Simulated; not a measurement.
# Co2Ag2, PBE: a self-consistent calculation at fixed positions

Program: an electronic-structure code (development build), plane waves with its own PAW datasets. The cell is a known structure type with other elements put in, at an estimated volume. It was generated, and needn't be a real material.

## Input

Lengths are in Å, energies in eV and positions fractional. Keys for the starting density, mixing and convergence are left out.

```yaml
crystal:
  lattice:
    - [2.538126, 2.538126, 5.076252]
    - [-2.538126, 2.538126, 0.0]
    - [2.538126, 2.538126, 0.0]
  atoms:
    - { symbol: Co, position: [0.0, 0.0, 0.0], spin: 3.0 }
    - { symbol: Co, position: [0.5, 0.5, 0.0], spin: 3.0 }
    - { symbol: Ag, position: [0.0, 0.5, 0.5] }
    - { symbol: Ag, position: [0.5, 0.0, 0.5] }
kpoints:
  mp_grid: { grid: [4, 5, 6], shift: [0.5, 0.0, 0.5] }
magnetization:
  spin_polarized: true
  magnetic_field: 2.63
scf:
  occupations: { method: fermi_dirac }
hamiltonian:
  pseudopotentials: { kind: paw }
  xc: pbe
basis:
  ecutwfc: 420
```

## Result

- Free energy: -25429.2005 eV per cell, -6357.3001 eV per atom (its zero depends on the PAW datasets)
- Energy extrapolated to zero smearing: -25429.0899 eV per cell
- Valence electrons: 72
- k-points at the start of the run: 60 (the crystal's symmetry wasn't imposed)
- Spin: collinear
- Total spin moment of the cell: about 3.9 μB

Electrons near each atom are the smooth valence density's integral over a sphere (radii in Å: Co 1.39, Ag 1.40). The spheres may overlap, only waves up to 11 Å⁻¹ are summed, and the values aren't ionic charges. The spin moments are the program's own, from other spheres that don't overlap.

| Atom | Electrons | Spin moment, μB |
|---|---|---|
| Co 1 | 16.39 | 1.93 |
| Co 2 | 16.39 | 1.93 |
| Ag 3 | 18.28 | 0.06 |
| Ag 4 | 18.28 | 0.06 |

Long-wave Fourier components of the smooth valence density, as its integral over the cell times exp(-iG·r), in electrons:

| h k l | d, Å | Re | Im |
|---|---|---|---|
| 1 1 1 | 2.538 | 44.6 | 0.00 |
| 1 -1 1 | 2.538 | 44.6 | 0.00 |
| 2 0 0 | 2.538 | 44.6 | 0.00 |
| 0 1 1 | 2.270 | 0.02 | 0.00 |
| 0 1 -1 | 2.270 | -0.02 | 0.00 |
| 2 1 1 | 2.270 | -0.02 | 0.00 |
| 2 -1 1 | 2.270 | 0.02 | 0.00 |
| 0 2 0 | 1.795 | 31.5 | 0.00 |
| 1 1 -1 | 1.795 | 31.6 | 0.00 |
| 1 -1 -1 | 1.795 | 31.6 | 0.00 |
| 2 0 2 | 1.795 | 31.6 | 0.00 |
| 3 1 1 | 1.795 | 31.6 | 0.00 |
| 3 -1 1 | 1.795 | 31.6 | 0.00 |
| 1 2 0 | 1.692 | 0.05 | 0.00 |

This state isn't known to be the ground state.
